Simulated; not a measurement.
# In2Ce4Ge4, a composed functional: a self-consistent calculation at fixed positions

Program: an electronic-structure code (development build), plane waves with its own PAW datasets. The cell is a slab in vacuum. It was generated, and needn't be a real material.

## Input

Lengths are in Å, energies in eV and positions fractional. Keys for the starting density, mixing and convergence are left out.

```yaml
crystal:
  lattice:
    - [7.654905, 0.0, 0.0]
    - [-0.032942, -4.22741, 0.0]
    - [0.0, 0.0, 18.843305]
  atoms:
    - { symbol: In, position: [0.98975, 0.0197, 0.179565] }
    - { symbol: In, position: [0.519703, 0.110214, 0.381168] }
    - { symbol: Ce, position: [0.180943, 0.539432, 0.052658] }
    - { symbol: Ce, position: [0.344211, 0.533696, 0.255535] }
    - { symbol: Ce, position: [0.845996, 0.489278, 0.317937] }
    - { symbol: Ce, position: [0.679303, 0.524429, 0.107306] }
    - { symbol: Ge, position: [0.394573, 0.008085, 0.131402] }
    - { symbol: Ge, position: [0.156454, 0.052397, 0.335958] }
    - { symbol: Ge, position: [0.655844, 0.072146, 0.235373] }
    - { symbol: Ge, position: [0.882059, 0.000389, 0.020584] }
kpoints:
  mp_grid: { grid: [3, 4, 1], shift: [0.0, 0.5, 0.0] }
magnetization:
  spin_polarized: false
scf:
  occupations: { method: fermi_dirac, width: 0.1166 }
  lower_state_search: "off"
hamiltonian:
  pseudopotentials: { kind: paw }
  xc: { exchange: { b88: 0.54, rpbe: 0.46 }, correlation: pbe }
basis:
  ecutwfc: 420
```

## Result

- Free energy: -54814.2758 eV per cell, -5481.4276 eV per atom (its zero depends on the PAW datasets)
- Energy extrapolated to zero smearing: -54813.6654 eV per cell
- Valence electrons: 130
- k-points at the start of the run: 6
- Spin: not polarised

Electrons near each atom are the smooth valence density's integral over a sphere (radii in Å: In 1.40, Ce 1.40, Ge 1.40). The spheres may overlap, only waves up to 11 Å⁻¹ are summed, and the values aren't ionic charges.

| Atom | Electrons |
|---|---|
| In 1 | 11.43 |
| In 2 | 11.40 |
| Ce 3 | 9.30 |
| Ce 4 | 9.34 |
| Ce 5 | 9.33 |
| Ce 6 | 9.34 |
| Ge 7 | 12.98 |
| Ge 8 | 12.88 |
| Ge 9 | 13.06 |
| Ge 10 | 12.77 |

Long-wave Fourier components of the smooth valence density, as its integral over the cell times exp(-iG·r), in electrons:

| h k l | d, Å | Re | Im |
|---|---|---|---|
| 0 0 1 | 18.843 | 28.2 | -91.2 |
| 0 0 2 | 9.422 | -21.4 | -13.0 |
| 1 0 0 | 7.655 | -0.53 | 2.97 |
| 1 0 1 | 7.092 | 10.3 | 11.1 |
| 1 0 -1 | 7.092 | 10.1 | -1.67 |
| 0 0 3 | 6.281 | 17.9 | -11.5 |
| 1 0 2 | 5.941 | 12.0 | 1.67 |
| 1 0 -2 | 5.941 | 6.89 | 0.75 |
| 1 0 3 | 4.856 | 9.36 | 2.75 |
| 1 0 -3 | 4.856 | 20.8 | -4.01 |
| 0 0 4 | 4.711 | -7.54 | -18.1 |
| 0 1 0 | 4.227 | 33.1 | -12.8 |
| 0 1 1 | 4.125 | -6.88 | -15.4 |
| 0 1 -1 | 4.125 | 16.0 | 30.4 |

This state isn't known to be the ground state.
